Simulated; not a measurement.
# Pd3Cd3Pr3, PBE: a self-consistent calculation at fixed positions

Program: an electronic-structure code (development build), plane waves with its own PAW datasets. The cell is disordered. It was generated, and needn't be a real material.

## Input

Lengths are in Å, energies in eV and positions fractional. Keys for the starting density, mixing and convergence are left out.

```yaml
crystal:
  lattice:
    - [6.198155, -1.828782, -0.73882]
    - [0.460584, 6.850841, -1.018285]
    - [-0.141158, 1.060338, 5.003362]
  atoms:
    - { symbol: Pd, position: [0.404505, 0.534619, 0.59095] }
    - { symbol: Pd, position: [0.826163, 0.737327, 0.491433] }
    - { symbol: Cd, position: [0.291642, 0.634377, 0.079366] }
    - { symbol: Cd, position: [0.337231, 0.270189, 0.975592] }
    - { symbol: Cd, position: [0.612055, 0.278633, 0.443509] }
    - { symbol: Pd, position: [0.100179, 0.259545, 0.34771] }
    - { symbol: Pr, position: [0.294426, 0.928316, 0.615019] }
    - { symbol: Pr, position: [0.799796, 0.962447, 0.968396] }
    - { symbol: Pr, position: [0.804621, 0.473836, 0.975391] }
kpoints:
  mp_grid: { grid: [3, 3, 4], shift: [0.0, 0.0, 0.5] }
magnetization:
  spin_polarized: false
scf:
  occupations: { method: fermi_dirac }
  lower_state_search: "off"
hamiltonian:
  pseudopotentials: { kind: paw }
  xc: pbe
basis:
  ecutwfc: 420
```

## Result

- Free energy: -66485.5106 eV per cell, -7387.2790 eV per atom (its zero depends on the PAW datasets)
- Energy extrapolated to zero smearing: -66484.7772 eV per cell
- Valence electrons: 153
- k-points at the start of the run: 18
- Spin: not polarised

Electrons near each atom are the smooth valence density's integral over a sphere (radii in Å: Pd 1.40, Cd 1.40, Pr 1.40). The spheres may overlap, only waves up to 11 Å⁻¹ are summed, and the values aren't ionic charges.

| Atom | Electrons |
|---|---|
| Pd 1 | 17.37 |
| Pd 2 | 17.20 |
| Cd 3 | 18.87 |
| Cd 4 | 18.96 |
| Cd 5 | 18.90 |
| Pd 6 | 17.27 |
| Pr 7 | 10.46 |
| Pr 8 | 10.41 |
| Pr 9 | 10.49 |

Long-wave Fourier components of the smooth valence density, as its integral over the cell times exp(-iG·r), in electrons:

| h k l | d, Å | Re | Im |
|---|---|---|---|
| 0 1 0 | 6.803 | -26.6 | -13.5 |
| 1 0 0 | 6.263 | -16.8 | -15.8 |
| 1 -1 0 | 5.117 | 23.6 | 1.28 |
| 0 0 1 | 5.016 | -9.87 | -7.16 |
| 1 0 -1 | 4.333 | 4.19 | -5.00 |
| 1 1 0 | 4.225 | 5.85 | 19.5 |
| 0 1 1 | 4.079 | -13.1 | 2.91 |
| 0 1 -1 | 3.997 | 11.2 | -4.92 |
| 1 -1 -1 | 3.931 | -15.8 | 9.67 |
| 1 0 1 | 3.599 | 1.12 | -28.4 |
| 1 1 -1 | 3.429 | -3.90 | 5.15 |
| 0 2 0 | 3.401 | -27.2 | -1.43 |
| 1 -1 1 | 3.312 | 2.92 | 16.7 |
| 1 -2 0 | 3.260 | 9.50 | -0.94 |

This state isn't known to be the ground state.
